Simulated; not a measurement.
# Zr2Al4C5, r2SCAN: a self-consistent calculation at fixed positions

Program: an electronic-structure code (development build), plane waves with its own PAW datasets. The cell is a slab in vacuum. It was generated, and needn't be a real material.

## Input

Lengths are in Å, energies in eV and positions fractional. Keys for the starting density, mixing and convergence are left out.

```yaml
crystal:
  lattice:
    - [13.373584, 0.0, 0.0]
    - [0.354169, -3.209271, 0.0]
    - [0.0, 0.0, 19.63925267]
  atoms:
    - { symbol: Zr, position: [0.882794, 0.288995, 0.46614719] }
    - { symbol: Al, position: [0.512209, 0.386413, 0.53891199] }
    - { symbol: Al, position: [0.041555, 0.132201, 0.56719331] }
    - { symbol: C, position: [0.984179, 0.706506, 0.51169472] }
    - { symbol: C, position: [0.788618, 0.286958, 0.55654958] }
    - { symbol: Al, position: [0.198551, 0.563249, 0.5266911] }
    - { symbol: Zr, position: [0.685435, 0.848109, 0.49211391] }
    - { symbol: C, position: [0.58341, 0.414737, 0.44482085] }
    - { symbol: C, position: [0.203582, 0.555745, 0.43280669] }
    - { symbol: Al, position: [0.350761, 0.526847, 0.43511436] }
    - { symbol: C, position: [0.367609, 0.511767, 0.5295609] }
kpoints:
  mp_grid: { grid: [2, 6, 1], shift: [0.0, 0.5, 0.0] }
magnetization:
  spin_polarized: false
scf:
  occupations: { method: methfessel_paxton, width: 0.0238 }
  lower_state_search: "off"
hamiltonian:
  pseudopotentials: { kind: paw }
  xc: r2scan
efield:
  axis: 3
  dipole_correction: true
basis:
  ecutwfc: 500
```

## Result

- Free energy: -11791.9055 eV per cell, -1071.9914 eV per atom (its zero depends on the PAW datasets)
- Energy extrapolated to zero smearing: -11791.9054 eV per cell
- Valence electrons: 56
- k-points at the start of the run: 6
- Spin: not polarised

Electrons near each atom are the smooth valence density's integral over a sphere (radii in Å: Zr 1.40, Al 1.40, C 1.06). The spheres may overlap, only waves up to 11 Å⁻¹ are summed, and the values aren't ionic charges.

| Atom | Electrons |
|---|---|
| Zr 1 | 10.18 |
| Al 2 | 2.26 |
| Al 3 | 2.19 |
| C 4 | 3.70 |
| C 5 | 3.40 |
| Al 6 | 2.33 |
| Zr 7 | 10.10 |
| C 8 | 3.47 |
| C 9 | 3.47 |
| Al 10 | 2.41 |
| C 11 | 3.62 |

Long-wave Fourier components of the smooth valence density, as its integral over the cell times exp(-iG·r), in electrons:

| h k l | d, Å | Re | Im |
|---|---|---|---|
| 0 0 1 | 19.639 | -53.0 | -2.41 |
| 1 0 0 | 13.293 | 3.02 | 12.4 |
| 1 0 1 | 11.008 | -2.71 | -12.0 |
| 1 0 -1 | 11.008 | -3.03 | -12.8 |
| 0 0 2 | 9.820 | 44.9 | 4.39 |
| 1 0 2 | 7.898 | 1.86 | 11.6 |
| 1 0 -2 | 7.898 | 3.09 | 12.7 |
| 2 0 0 | 6.646 | -5.81 | 2.69 |
| 0 0 3 | 6.546 | -34.1 | -5.64 |
| 2 0 1 | 6.296 | 5.09 | -1.78 |
| 2 0 -1 | 6.296 | 5.81 | -3.60 |
| 1 0 3 | 5.873 | -0.44 | -11.4 |
| 1 0 -3 | 5.873 | -3.47 | -11.6 |
| 2 0 2 | 5.504 | -3.73 | 1.18 |

This state isn't known to be the ground state.
